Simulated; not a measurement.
# Tm4InGe4Ni2, r2SCAN: a self-consistent calculation at fixed positions

Program: an electronic-structure code (development build), plane waves with its own PAW datasets. The cell is a slab in vacuum. It was generated, and needn't be a real material.

## Input

Lengths are in Å, energies in eV and positions fractional. Keys for the starting density, mixing and convergence are left out.

```yaml
crystal:
  lattice:
    - [7.016364, 0.0, 0.0]
    - [0.004094, 4.254096, 0.0]
    - [0.0, 0.0, 23.40294785]
  atoms:
    - { symbol: Tm, position: [0.432668, 0.388294, 0.36320211] }
    - { symbol: Tm, position: [0.767116, 0.344426, 0.47132634] }
    - { symbol: Tm, position: [0.25819, 0.85226, 0.63679789] }
    - { symbol: Tm, position: [0.26829, 0.370738, 0.52456309] }
    - { symbol: In, position: [0.082019, 0.942089, 0.43130291] }
    - { symbol: Ge, position: [0.943062, 0.8714, 0.53756659] }
    - { symbol: Ge, position: [0.544627, 0.367441, 0.60375551] }
    - { symbol: Ge, position: [0.45254, 0.896334, 0.46612433] }
    - { symbol: Ge, position: [0.723988, 0.856119, 0.37812956] }
    - { symbol: Ni, position: [0.638369, 0.86375, 0.55719864] }
    - { symbol: Ni, position: [0.885266, 0.358541, 0.590869] }
kpoints:
  mp_grid: { grid: [3, 4, 1], shift: [0.5, 0.5, 0.0] }
magnetization:
  spin_polarized: false
scf:
  occupations: { method: fermi_dirac }
  lower_state_search: standard
hamiltonian:
  pseudopotentials: { kind: paw }
  xc: r2scan
efield:
  axis: 3
  dipole_correction: true
basis:
  ecutwfc: 500
```

## Result

- Free energy: -86204.1494 eV per cell, -7836.7409 eV per atom (its zero depends on the PAW datasets)
- Energy extrapolated to zero smearing: -86203.4947 eV per cell
- Valence electrons: 197
- k-points at the start of the run: 6
- Spin: not polarised

Electrons near each atom are the smooth valence density's integral over a sphere (radii in Å: Tm 1.40, In 1.40, Ge 1.40, Ni 1.38). The spheres may overlap, only waves up to 11 Å⁻¹ are summed, and the values aren't ionic charges.

| Atom | Electrons |
|---|---|
| Tm 1 | 20.81 |
| Tm 2 | 20.94 |
| Tm 3 | 20.80 |
| Tm 4 | 20.97 |
| In 5 | 11.57 |
| Ge 6 | 13.33 |
| Ge 7 | 13.12 |
| Ge 8 | 13.10 |
| Ge 9 | 12.88 |
| Ni 10 | 17.81 |
| Ni 11 | 17.49 |

Long-wave Fourier components of the smooth valence density, as its integral over the cell times exp(-iG·r), in electrons:

| h k l | d, Å | Re | Im |
|---|---|---|---|
| 0 0 1 | 23.403 | -166 | 9.13 |
| 0 0 2 | 11.701 | 92.9 | -17.2 |
| 0 0 3 | 7.801 | -17.2 | 22.4 |
| 1 0 0 | 7.016 | -23.3 | 6.40 |
| 1 0 1 | 6.721 | 23.5 | 1.05 |
| 1 0 -1 | 6.721 | 7.35 | -20.8 |
| 1 0 2 | 6.018 | -5.93 | 2.64 |
| 1 0 -2 | 6.018 | 10.5 | 29.6 |
| 0 0 4 | 5.851 | -25.3 | -22.6 |
| 1 0 3 | 5.217 | -17.2 | -10.5 |
| 1 0 -3 | 5.217 | -16.1 | -22.6 |
| 0 0 5 | 4.681 | 25.2 | 16.6 |
| 1 0 4 | 4.494 | 28.6 | 11.0 |
| 1 0 -4 | 4.494 | 6.13 | 0.67 |

This state isn't known to be the ground state.
